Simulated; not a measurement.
# Y2Al2S5, PBE: a self-consistent calculation at fixed positions

Program: an electronic-structure code (development build), plane waves with its own PAW datasets. The cell is a crystal's, with a point defect. It was generated, and needn't be a real material.

## Input

Lengths are in Å, energies in eV and positions fractional. Keys for the starting density, mixing and convergence are left out.

```yaml
crystal:
  lattice:
    - [2.193449, 3.945885, -0.154726]
    - [-2.250555, 3.978856, -0.054651]
    - [-0.286082, -0.345571, 12.484063]
  atoms:
    - { symbol: "Y", position: [0.023031, 0.001932, 0.015036] }
    - { symbol: "Y", position: [0.971844, 0.029598, 0.489854] }
    - { symbol: Al, position: [0.351329, 0.285965, 0.258664] }
    - { symbol: Al, position: [0.686493, 0.650855, 0.758346] }
    - { symbol: S, position: [0.054568, 0.988556, 0.240001] }
    - { symbol: S, position: [0.366698, 0.310273, 0.063454] }
    - { symbol: S, position: [0.624023, 0.665029, 0.578212] }
    - { symbol: S, position: [0.275593, 0.368659, 0.421143] }
    - { symbol: S, position: [0.676626, 0.689698, 0.921111] }
kpoints:
  mp_grid: { grid: [5, 5, 2], shift: [0.5, 0.0, 0.0] }
magnetization:
  spin_polarized: false
scf:
  occupations: { method: fermi_dirac }
  lower_state_search: "off"
hamiltonian:
  pseudopotentials: { kind: paw }
  xc: pbe
basis:
  ecutwfc: 420
```

## Result

- Free energy: -13291.9414 eV per cell, -1476.8824 eV per atom (its zero depends on the PAW datasets)
- Energy extrapolated to zero smearing: -13291.8790 eV per cell
- Valence electrons: 58
- k-points at the start of the run: 26
- Spin: not polarised

Electrons near each atom are the smooth valence density's integral over a sphere (radii in Å: Y 1.40, Al 1.40, S 1.32). The spheres may overlap, only waves up to 11 Å⁻¹ are summed, and the values aren't ionic charges.

| Atom | Electrons |
|---|---|
| Y 1 | 8.88 |
| Y 2 | 8.83 |
| Al 3 | 2.30 |
| Al 4 | 2.25 |
| S 5 | 5.37 |
| S 6 | 5.51 |
| S 7 | 5.46 |
| S 8 | 5.61 |
| S 9 | 5.54 |

Long-wave Fourier components of the smooth valence density, as its integral over the cell times exp(-iG·r), in electrons:

| h k l | d, Å | Re | Im |
|---|---|---|---|
| 0 0 1 | 12.461 | 0.58 | -6.86 |
| 0 0 2 | 6.230 | 20.3 | -0.12 |
| 0 0 3 | 4.154 | 0.17 | 0.68 |
| 1 1 0 | 3.958 | 8.37 | -2.34 |
| 0 1 0 | 3.900 | 8.91 | -0.85 |
| 1 0 0 | 3.845 | 8.19 | -1.55 |
| 1 1 -1 | 3.833 | -6.89 | 4.52 |
| 1 0 -1 | 3.745 | 7.77 | 4.20 |
| 0 1 1 | 3.736 | -5.40 | -4.13 |
| 1 1 1 | 3.714 | 5.17 | -4.08 |
| 0 1 -1 | 3.708 | 8.74 | 5.39 |
| 1 0 1 | 3.608 | -8.52 | -5.53 |
| 1 1 -2 | 3.426 | 6.60 | 3.07 |
| 1 0 -2 | 3.374 | 5.27 | -0.39 |

This state isn't known to be the ground state.
